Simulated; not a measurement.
# Pd4In4Pr4, PBE: a self-consistent calculation at fixed positions

Program: an electronic-structure code (development build), plane waves with its own PAW datasets. The cell is a known structure type with other elements put in, then strained and with its atoms displaced. It was generated, and needn't be a real material.

## Input

Lengths are in Å, energies in eV and positions fractional. Keys for the starting density, mixing and convergence are left out.

```yaml
crystal:
  lattice:
    - [7.318373, -0.151499, 0.124962]
    - [-0.090486, 4.3111, 0.062969]
    - [0.142601, 0.12031, 8.792565]
  atoms:
    - { symbol: Pd, position: [0.175787, 0.295536, 0.058253] }
    - { symbol: Pd, position: [0.349436, 0.687343, 0.593453] }
    - { symbol: Pd, position: [0.637626, 0.297662, 0.449683] }
    - { symbol: Pd, position: [0.900156, 0.834962, 0.992129] }
    - { symbol: In, position: [0.224192, 0.208915, 0.367209] }
    - { symbol: In, position: [0.182033, 0.761443, 0.888077] }
    - { symbol: In, position: [0.760009, 0.212994, 0.140515] }
    - { symbol: In, position: [0.691972, 0.75316, 0.610483] }
    - { symbol: Pr, position: [0.003851, 0.227893, 0.701646] }
    - { symbol: Pr, position: [0.439188, 0.740547, 0.191631] }
    - { symbol: Pr, position: [0.5162, 0.208586, 0.843551] }
    - { symbol: Pr, position: [0.973441, 0.728682, 0.314899] }
kpoints:
  mp_grid: { grid: [3, 4, 2], shift: [0.5, 0.5, 0.5] }
magnetization:
  spin_polarized: false
scf:
  occupations: { method: fermi_dirac }
  lower_state_search: "off"
hamiltonian:
  pseudopotentials: { kind: paw }
  xc: pbe
basis:
  ecutwfc: 420
```

## Result

- Free energy: -78021.7735 eV per cell, -6501.8145 eV per atom (its zero depends on the PAW datasets)
- Energy extrapolated to zero smearing: -78020.8664 eV per cell
- Valence electrons: 176
- k-points at the start of the run: 12
- Spin: not polarised

Electrons near each atom are the smooth valence density's integral over a sphere (radii in Å: Pd 1.40, In 1.40, Pr 1.40). The spheres may overlap, only waves up to 11 Å⁻¹ are summed, and the values aren't ionic charges.

| Atom | Electrons |
|---|---|
| Pd 1 | 17.42 |
| Pd 2 | 17.21 |
| Pd 3 | 17.27 |
| Pd 4 | 17.62 |
| In 5 | 11.72 |
| In 6 | 12.05 |
| In 7 | 11.78 |
| In 8 | 11.77 |
| Pr 9 | 10.43 |
| Pr 10 | 10.47 |
| Pr 11 | 10.42 |
| Pr 12 | 10.54 |

Long-wave Fourier components of the smooth valence density, as the integral over the cell of the density times exp(-iG·r), in electrons:

| h k l | d, Å | Re | Im |
|---|---|---|---|
| 0 0 1 | 8.786 | 4.52 | -4.63 |
| 1 0 0 | 7.311 | 4.43 | -6.99 |
| 1 0 1 | 5.716 | 30.1 | -11.7 |
| 1 0 -1 | 5.527 | 23.8 | -2.86 |
| 0 0 2 | 4.393 | 21.1 | -9.50 |
| 0 1 0 | 4.307 | 0.82 | -1.03 |
| 0 1 1 | 3.913 | -1.86 | 0.83 |
| 1 0 2 | 3.824 | 7.48 | 9.38 |
| 0 1 -1 | 3.823 | 27.4 | -1.60 |
| 1 -1 0 | 3.782 | 5.30 | 4.76 |
| 1 0 -2 | 3.710 | -3.42 | -2.48 |
| 2 0 0 | 3.655 | -13.8 | -7.28 |
| 1 1 0 | 3.644 | 12.2 | 11.5 |
| 1 -1 -1 | 3.484 | 13.4 | 3.65 |

This state isn't known to be the ground state. Spin polarisation was switched off, and a magnetic state may lie much lower.
